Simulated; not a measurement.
# Ba2H2Cl2, PBE: a self-consistent calculation at fixed positions

Program: an electronic-structure code (development build), plane waves with its own PAW datasets. The cell matches entry 9009159 of the Crystallography Open Database, at 0.984 times its volume per atom.

## Input

Lengths are in Å, energies in eV and positions fractional. Keys for the starting density, mixing and convergence are left out.

```yaml
crystal:
  lattice:
    - [4.38493, 0.0, 0.0]
    - [0.0, 4.38493, 0.0]
    - [0.0, 0.0, 7.164306]
  atoms:
    - { symbol: Ba, position: [0.0, 0.5, 0.215] }
    - { symbol: Ba, position: [0.5, 0.0, 0.785] }
    - { symbol: H, position: [0.0, 0.0, 0.0] }
    - { symbol: H, position: [0.5, 0.5, 0.0] }
    - { symbol: Cl, position: [0.0, 0.5, 0.65] }
    - { symbol: Cl, position: [0.5, 0.0, 0.35] }
kpoints:
  mp_grid: { grid: [4, 4, 3], shift: [0.0, 0.0, 0.0] }
magnetization:
  spin_polarized: false
scf:
  occupations: { method: fermi_dirac }
  lower_state_search: "off"
hamiltonian:
  pseudopotentials: { kind: paw }
  xc: pbe
basis:
  ecutwfc: 420
```

## Result

- Free energy: -14099.4002 eV per cell, -2349.9000 eV per atom (its zero depends on the PAW datasets)
- Energy extrapolated to zero smearing: -14099.4002 eV per cell
- Valence electrons: 36
- k-points at the start of the run: 12
- Spin: not polarised

Electrons near each atom are the smooth valence density's integral over a sphere (radii in Å: Ba 1.40, H 0.66, Cl 1.28). The spheres may overlap, only waves up to 11 Å⁻¹ are summed, and the values aren't ionic charges.

| Atom | Electrons |
|---|---|
| Ba 1 | 7.35 |
| Ba 2 | 7.35 |
| H 3 | 0.64 |
| H 4 | 0.64 |
| Cl 5 | 6.24 |
| Cl 6 | 6.24 |

Long-wave Fourier components of the smooth valence density, as its integral over the cell times exp(-iG·r), in electrons:

| h k l | d, Å | Re | Im |
|---|---|---|---|
| 0 0 1 | 7.164 | -1.79 | 0.00 |
| 0 1 1 | 3.740 | 0.00 | 1.97 |
| 0 1 -1 | 3.740 | 0.00 | -1.97 |
| 1 0 1 | 3.740 | 0.00 | -1.97 |
| 1 0 -1 | 3.740 | 0.00 | 1.97 |
| 0 0 2 | 3.582 | -9.02 | 0.00 |
| 1 1 0 | 3.101 | -13.1 | 0.00 |
| 1 -1 0 | 3.101 | -13.1 | 0.00 |
| 1 1 1 | 2.846 | 4.14 | 0.00 |
| 1 1 -1 | 2.846 | 4.14 | 0.00 |
| 1 -1 1 | 2.846 | 4.14 | 0.00 |
| 1 -1 -1 | 2.846 | 4.14 | 0.00 |
| 0 1 2 | 2.774 | 0.00 | 8.45 |
| 0 1 -2 | 2.774 | 0.00 | -8.45 |

This state isn't known to be the ground state.
